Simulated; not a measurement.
# S4In2Zn, r2SCAN: a self-consistent calculation at fixed positions

Program: an electronic-structure code (development build), plane waves with its own PAW datasets. The cell is a known structure type with other elements put in, then strained and with its atoms displaced. It was generated, and needn't be a real material.

## Input

Lengths are in Å, energies in eV and positions fractional. Keys for the starting density, mixing and convergence are left out.

```yaml
crystal:
  lattice:
    - [0.004692, 5.503868, 0.03726]
    - [5.596517, 0.004692, 0.134665]
    - [2.665964, 2.717027, -5.364583]
  atoms:
    - { symbol: S, position: [0.350785, 0.39661, 0.738984] }
    - { symbol: S, position: [0.609072, 0.065435, 0.261801] }
    - { symbol: S, position: [0.907701, 0.859199, 0.751718] }
    - { symbol: S, position: [0.140142, 0.644165, 0.244278] }
    - { symbol: In, position: [0.74199, 0.220014, 0.498334] }
    - { symbol: Zn, position: [0.993542, 0.979261, 0.013527] }
    - { symbol: In, position: [0.508291, 0.506691, 0.99311] }
kpoints:
  mp_grid: { grid: [4, 4, 4], shift: [0.0, 0.0, 0.5] }
magnetization:
  spin_polarized: false
scf:
  occupations: { method: fermi_dirac, width: 0.0183 }
  lower_state_search: "off"
hamiltonian:
  pseudopotentials: { kind: paw }
  xc: r2scan
basis:
  ecutwfc: 500
```

## Result

- Free energy: -18177.8310 eV per cell, -2596.8330 eV per atom (its zero depends on the PAW datasets)
- Energy extrapolated to zero smearing: -18177.8310 eV per cell
- Valence electrons: 62
- k-points at the start of the run: 32
- Spin: not polarised

Electrons near each atom are the smooth valence density's integral over a sphere (radii in Å: S 1.32, In 1.40, Zn 1.40). The spheres may overlap, only waves up to 11 Å⁻¹ are summed, and the values aren't ionic charges.

| Atom | Electrons |
|---|---|
| S 1 | 5.32 |
| S 2 | 5.38 |
| S 3 | 5.39 |
| S 4 | 5.38 |
| In 5 | 11.43 |
| Zn 6 | 11.46 |
| In 7 | 11.54 |

Long-wave Fourier components of the smooth valence density, as the integral over the cell of the density times exp(-iG·r), in electrons:

| h k l | d, Å | Re | Im |
|---|---|---|---|
| 0 0 1 | 5.445 | 9.96 | -0.53 |
| 0 1 0 | 5.076 | 2.45 | -5.74 |
| 1 0 0 | 4.939 | 0.02 | 9.26 |
| 1 0 1 | 4.885 | 1.76 | -8.81 |
| 0 1 1 | 4.879 | -1.07 | 8.74 |
| 1 1 1 | 3.925 | 9.30 | -0.98 |
| 1 -1 0 | 3.920 | 9.24 | 1.18 |
| 1 1 0 | 3.252 | 24.0 | 14.4 |
| 1 -1 1 | 3.219 | 25.2 | 9.20 |
| 1 -1 -1 | 3.145 | 23.3 | -12.9 |
| 1 1 2 | 3.120 | 24.4 | -9.18 |
| 0 1 -1 | 3.115 | -1.38 | 11.6 |
| 1 0 -1 | 3.049 | 1.22 | -6.77 |
| 1 0 2 | 3.012 | -0.76 | 6.89 |

This state isn't known to be the ground state.
